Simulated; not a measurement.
# VFe2I, a composed functional: a self-consistent calculation at fixed positions

Program: an electronic-structure code (development build), plane waves with its own PAW datasets. The cell is a known structure type with other elements put in, then strained and with its atoms displaced. It was generated, and needn't be a real material.

## Input

Lengths are in Å, energies in eV and positions fractional. Keys for the starting density, mixing and convergence are left out.

```yaml
crystal:
  lattice:
    - [0.005925, 3.273685, 3.302582]
    - [3.278517, -0.005806, 3.314314]
    - [3.292735, 3.299634, -0.020024]
  atoms:
    - { symbol: V, position: [0.506838, 0.481903, 0.496663] }
    - { symbol: Fe, position: [0.253149, 0.230125, 0.264458] }
    - { symbol: Fe, position: [0.766996, 0.742401, 0.748159] }
    - { symbol: I, position: [0.987015, 0.98728, 0.997801] }
kpoints:
  mp_grid: { grid: [5, 5, 5], shift: [0.5, 0.0, 0.5] }
magnetization:
  spin_polarized: false
scf:
  occupations: { method: fermi_dirac }
  lower_state_search: "off"
hamiltonian:
  pseudopotentials: { kind: paw }
  xc: { exchange: r2scan, correlation: pbe }
basis:
  ecutwfc: 500
```

## Result

- Free energy: -19407.6914 eV per cell, -4851.9229 eV per atom (its zero depends on the PAW datasets)
- Energy extrapolated to zero smearing: -19407.5093 eV per cell
- Valence electrons: 62
- k-points at the start of the run: 63
- Spin: not polarised

Electrons near each atom are the smooth valence density's integral over a sphere (radii in Å: V 1.40, Fe 1.40, I 1.40). The spheres may overlap, only waves up to 11 Å⁻¹ are summed, and the values aren't ionic charges.

| Atom | Electrons |
|---|---|
| V 1 | 11.76 |
| Fe 2 | 15.41 |
| Fe 3 | 15.41 |
| I 4 | 15.03 |

Long-wave Fourier components of the smooth valence density, as its integral over the cell times exp(-iG·r), in electrons:

| h k l | d, Å | Re | Im |
|---|---|---|---|
| 0 0 1 | 3.830 | 0.98 | 0.01 |
| 0 1 0 | 3.808 | 3.32 | -0.05 |
| 1 1 1 | 3.799 | 1.35 | 1.19 |
| 1 0 0 | 3.790 | 3.38 | 1.30 |
| 1 1 0 | 3.318 | -4.60 | 1.84 |
| 1 0 1 | 3.289 | -4.46 | 3.35 |
| 0 1 1 | 3.283 | -4.65 | 1.09 |
| 0 1 -1 | 2.347 | 33.7 | 3.57 |
| 1 0 -1 | 2.337 | 33.7 | -0.36 |
| 1 2 1 | 2.331 | 33.2 | 4.64 |
| 1 1 2 | 2.331 | 33.5 | 1.10 |
| 2 1 1 | 2.325 | 33.3 | 0.73 |
| 1 -1 0 | 2.317 | 33.2 | -3.89 |
| 1 1 -1 | 2.005 | 3.02 | 0.80 |

This state isn't known to be the ground state.
